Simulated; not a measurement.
# LaP, r2SCAN: a self-consistent calculation at fixed positions

Program: an electronic-structure code (development build), plane waves with its own PAW datasets. The cell is a known structure type with other elements put in, then strained and with its atoms displaced. It was generated, and needn't be a real material.

## Input

Lengths are in Å, energies in eV and positions fractional. Keys for the starting density, mixing and convergence are left out.

```yaml
crystal:
  lattice:
    - [-0.004646, 2.911143, 2.880028]
    - [2.922037, -0.03992, 2.915302]
    - [2.868876, 2.893256, 0.013241]
  atoms:
    - { symbol: La, position: [0.005314, 0.994364, 0.996522] }
    - { symbol: P, position: [0.492884, 0.497199, 0.50718] }
kpoints:
  mp_grid: { grid: [5, 5, 5], shift: [0.5, 0.5, 0.0] }
magnetization:
  spin_polarized: false
scf:
  occupations: { method: fermi_dirac }
  lower_state_search: "off"
hamiltonian:
  pseudopotentials: { kind: paw }
  xc: r2scan
basis:
  ecutwfc: 500
```

## Result

- Free energy: -7027.2326 eV per cell, -3513.6163 eV per atom (its zero depends on the PAW datasets)
- Energy extrapolated to zero smearing: -7027.2294 eV per cell
- Valence electrons: 16
- k-points at the start of the run: 63
- Spin: not polarised

Electrons near each atom are the smooth valence density's integral over a sphere (radii in Å: La 1.40, P 1.39). The spheres may overlap, only waves up to 11 Å⁻¹ are summed, and the values aren't ionic charges.

| Atom | Electrons |
|---|---|
| La 1 | 8.27 |
| P 2 | 4.71 |

Long-wave Fourier components of the smooth valence density, as its integral over the cell times exp(-iG·r), in electrons:

| h k l | d, Å | Re | Im |
|---|---|---|---|
| 0 1 0 | 3.402 | 2.46 | 0.13 |
| 1 0 0 | 3.347 | 2.42 | -0.27 |
| 1 1 1 | 3.341 | 2.42 | 0.07 |
| 0 0 1 | 3.320 | 2.41 | 0.21 |
| 1 0 1 | 2.922 | 5.61 | -0.04 |
| 0 1 1 | 2.897 | 5.50 | 0.15 |
| 1 1 0 | 2.891 | 5.47 | 0.12 |
| 1 -1 0 | 2.078 | 2.00 | -0.10 |
| 1 2 1 | 2.063 | 1.94 | 0.11 |
| 0 1 -1 | 2.062 | 1.94 | 0.04 |
| 2 1 1 | 2.047 | 1.88 | 0.01 |
| 1 1 2 | 2.037 | 1.83 | 0.06 |
| 1 0 -1 | 2.029 | 1.79 | -0.06 |
| 1 -1 1 | 1.775 | 0.85 | -0.04 |

This state isn't known to be the ground state.
